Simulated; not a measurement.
# Au2Gd2, r2SCAN: a self-consistent calculation at fixed positions

Program: an electronic-structure code (development build), plane waves with its own PAW datasets. The cell matches entry 2310076 of the Crystallography Open Database, at 1.002 times its volume per atom.

## Input

Lengths are in Å, energies in eV and positions fractional. Keys for the starting density, mixing and convergence are left out.

```yaml
crystal:
  lattice:
    - [3.60357663, 3.60357663, 0.0]
    - [3.60357663, -3.60357663, 0.0]
    - [0.0, 0.0, 3.60357663]
  atoms:
    - { symbol: Au, position: [0.0, 0.0, 0.0] }
    - { symbol: Au, position: [0.5, 0.5, 0.0] }
    - { symbol: Gd, position: [0.0, 0.5, 0.5], spin: 7.0 }
    - { symbol: Gd, position: [0.5, 0.0, 0.5], spin: -7.0 }
kpoints:
  mp_grid: { grid: [4, 4, 5], shift: [0.5, 0.5, 0.5] }
magnetization:
  spin_polarized: true
scf:
  occupations: { method: fermi_dirac, width: 0.128 }
hamiltonian:
  pseudopotentials: { kind: paw }
  xc: r2scan
basis:
  ecutwfc: 500
```

## Result

- Free energy: -45022.8907 eV per cell, -11255.7227 eV per atom (its zero depends on the PAW datasets)
- Energy extrapolated to zero smearing: -45022.8209 eV per cell
- Valence electrons: 74
- k-points at the start of the run: 9
- Spin: collinear
- Total spin moment of the cell: about 0.0 μB

Electrons near each atom are the smooth valence density's integral over a sphere (radii in Å: Au 1.40, Gd 1.40). The spheres may overlap, only waves up to 11 Å⁻¹ are summed, and the values aren't ionic charges. The spin moments are the program's own, from other spheres that don't overlap.

| Atom | Electrons | Spin moment, μB |
|---|---|---|
| Au 1 | 17.93 | 0.00 |
| Au 2 | 17.93 | 0.00 |
| Gd 3 | 15.68 | 7.17 |
| Gd 4 | 15.68 | -7.17 |

Long-wave Fourier components of the smooth valence density, as its integral over the cell times exp(-iG·r), in electrons:

| h k l | d, Å | Re | Im |
|---|---|---|---|
| 0 0 1 | 3.604 | 3.29 | 0.00 |
| 1 1 0 | 3.604 | 3.26 | 0.00 |
| 1 -1 0 | 3.604 | 3.26 | 0.00 |
| 0 2 0 | 2.548 | 37.5 | 0.00 |
| 1 1 1 | 2.548 | 37.5 | 0.00 |
| 1 1 -1 | 2.548 | 37.5 | 0.00 |
| 1 -1 1 | 2.548 | 37.5 | 0.00 |
| 1 -1 -1 | 2.548 | 37.5 | 0.00 |
| 2 0 0 | 2.548 | 37.5 | 0.00 |
| 0 2 1 | 2.080 | 0.87 | 0.00 |
| 0 2 -1 | 2.080 | 0.87 | 0.00 |
| 2 0 1 | 2.080 | 0.87 | 0.00 |
| 2 0 -1 | 2.080 | 0.87 | 0.00 |
| 0 0 2 | 1.802 | 22.3 | 0.00 |

This state isn't known to be the ground state.
